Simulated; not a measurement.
# Rh4Ti4As4, r2SCAN: a self-consistent calculation at fixed positions

Program: an electronic-structure code (development build), plane waves with its own PAW datasets. The cell is strained, with displaced atoms. It was generated, and needn't be a real material.

## Input

Lengths are in Å, energies in eV and positions fractional. Keys for the starting density, mixing and convergence are left out.

```yaml
crystal:
  lattice:
    - [6.191694, -0.03231, -0.010786]
    - [-0.019466, 3.717176, 0.008403]
    - [-0.01258, 0.016268, 7.180322]
  atoms:
    - { symbol: Rh, position: [0.865021, 0.234117, 0.052535] }
    - { symbol: Rh, position: [0.65213, 0.739602, 0.580414] }
    - { symbol: Rh, position: [0.38479, 0.224606, 0.415705] }
    - { symbol: Rh, position: [0.152731, 0.748924, 0.936058] }
    - { symbol: Ti, position: [0.987157, 0.2705, 0.683174] }
    - { symbol: Ti, position: [0.508155, 0.712258, 0.197702] }
    - { symbol: Ti, position: [0.487869, 0.239514, 0.82239] }
    - { symbol: Ti, position: [0.037198, 0.772861, 0.320968] }
    - { symbol: As, position: [0.207232, 0.256776, 0.134878] }
    - { symbol: As, position: [0.264731, 0.761808, 0.614064] }
    - { symbol: As, position: [0.743186, 0.299732, 0.395192] }
    - { symbol: As, position: [0.768607, 0.757805, 0.882365] }
kpoints:
  mp_grid: { grid: [3, 5, 3], shift: [0.5, 0.0, 0.5] }
magnetization:
  spin_polarized: false
scf:
  occupations: { method: fermi_dirac }
  lower_state_search: "off"
hamiltonian:
  pseudopotentials: { kind: paw }
  xc: r2scan
basis:
  ecutwfc: 500
```

## Result

- Free energy: -55145.1817 eV per cell, -4595.4318 eV per atom (its zero depends on the PAW datasets)
- Energy extrapolated to zero smearing: -55145.1155 eV per cell
- Valence electrons: 176
- k-points at the start of the run: 23
- Spin: not polarised

Electrons near each atom are the smooth valence density's integral over a sphere (radii in Å: Rh 1.40, Ti 1.40, As 1.40). The spheres may overlap, only waves up to 11 Å⁻¹ are summed, and the values aren't ionic charges.

| Atom | Electrons |
|---|---|
| Rh 1 | 17.05 |
| Rh 2 | 17.05 |
| Rh 3 | 17.07 |
| Rh 4 | 16.90 |
| Ti 5 | 11.10 |
| Ti 6 | 11.09 |
| Ti 7 | 10.99 |
| Ti 8 | 11.17 |
| As 9 | 15.27 |
| As 10 | 14.87 |
| As 11 | 15.09 |
| As 12 | 15.14 |

Long-wave Fourier components of the smooth valence density, as the integral over the cell of the density times exp(-iG·r), in electrons:

| h k l | d, Å | Re | Im |
|---|---|---|---|
| 0 0 1 | 7.180 | -0.80 | -0.12 |
| 1 0 0 | 6.191 | 1.69 | -0.12 |
| 1 0 -1 | 4.697 | 27.0 | -1.83 |
| 1 0 1 | 4.681 | 16.0 | -1.07 |
| 0 1 0 | 3.717 | -1.58 | 0.50 |
| 0 0 2 | 3.590 | 12.3 | 3.18 |
| 0 1 1 | 3.307 | -18.0 | 0.92 |
| 0 1 -1 | 3.295 | 21.5 | -2.60 |
| 1 -1 0 | 3.202 | -1.23 | -3.23 |
| 1 1 0 | 3.172 | 3.60 | -5.60 |
| 1 0 -2 | 3.110 | 15.3 | 9.57 |
| 1 0 2 | 3.101 | -8.72 | 1.63 |
| 2 0 0 | 3.096 | -17.8 | -2.54 |
| 1 -1 -1 | 2.930 | 4.25 | 11.6 |

This state isn't known to be the ground state.
